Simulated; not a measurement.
# B2C4N2, PBEsol with spin-orbit coupling: a self-consistent calculation at fixed positions

Program: an electronic-structure code (development build), plane waves with its own PAW datasets. The cell is a known structure type with other elements put in, at an estimated volume, with no exact symmetry. It was generated, and needn't be a real material.

## Input

Lengths are in Å, energies in eV and positions fractional. Keys for the starting density, mixing and convergence are left out.

```yaml
crystal:
  lattice:
    - [2.5549148, -0.00035967, -0.00142272]
    - [-0.00071236, 5.06196822, -0.00545675]
    - [-0.00201851, -0.00391049, 3.63273505]
  atoms:
    - { symbol: B, position: [0.489622, 0.001417, 0.102748] }
    - { symbol: B, position: [0.470031, 0.503306, 0.136159] }
    - { symbol: C, position: [0.98614, 0.994869, 0.862277] }
    - { symbol: C, position: [0.991119, 0.485468, 0.866357] }
    - { symbol: C, position: [0.004234, 0.246923, 0.636108] }
    - { symbol: C, position: [0.987389, 0.752441, 0.623813] }
    - { symbol: "N", position: [0.492888, 0.244667, 0.362725] }
    - { symbol: "N", position: [0.505971, 0.760609, 0.378911] }
kpoints:
  mp_grid: { grid: [7, 4, 5], shift: [0.0, 0.5, 0.0] }
magnetization:
  noncollinear: true
  spin_orbit: true
scf:
  occupations: { method: gaussian, width: 0.0533 }
hamiltonian:
  pseudopotentials: { kind: paw_fr }
  xc: pbesol
basis:
  ecutwfc: 420
```

## Result

- Free energy: -2050.3838 eV per cell, -256.2980 eV per atom (its zero depends on the PAW datasets)
- Energy extrapolated to zero smearing: -2050.3838 eV per cell
- Valence electrons: 32
- k-points at the start of the run: 70
- Spin: spinor wavefunctions, with every site's spin moment under 0.01 μB

Electrons near each atom are the smooth valence density's integral over a sphere (radii in Å: B 1.15, C 1.06, N 1.02). The spheres may overlap, only waves up to 11 Å⁻¹ are summed, and the values aren't ionic charges.

| Atom | Electrons |
|---|---|
| B 1 | 4.39 |
| B 2 | 4.21 |
| C 3 | 4.83 |
| C 4 | 4.64 |
| C 5 | 4.51 |
| C 6 | 4.51 |
| N 7 | 5.34 |
| N 8 | 5.40 |

Long-wave Fourier components of the smooth valence density, as the integral over the cell of the density times exp(-iG·r), in electrons:

| h k l | d, Å | Re | Im |
|---|---|---|---|
| 0 1 0 | 5.062 | 0.56 | -0.19 |
| 0 0 1 | 3.633 | -2.33 | 0.31 |
| 0 1 -1 | 2.954 | -0.11 | -0.51 |
| 0 1 1 | 2.948 | -0.14 | -0.36 |
| 1 0 0 | 2.555 | -0.22 | 0.10 |
| 0 2 0 | 2.531 | -2.99 | 0.62 |
| 1 -1 0 | 2.281 | 0.17 | 0.26 |
| 1 1 0 | 2.281 | -0.54 | 0.05 |
| 1 0 -1 | 2.091 | 2.61 | -8.31 |
| 1 0 1 | 2.089 | 1.94 | 8.24 |
| 0 2 -1 | 2.079 | 7.90 | -2.49 |
| 0 2 1 | 2.075 | 7.50 | 2.72 |
| 1 1 -1 | 1.933 | -0.03 | -0.08 |
| 1 -1 -1 | 1.932 | 0.06 | -0.09 |

This state isn't known to be the ground state.
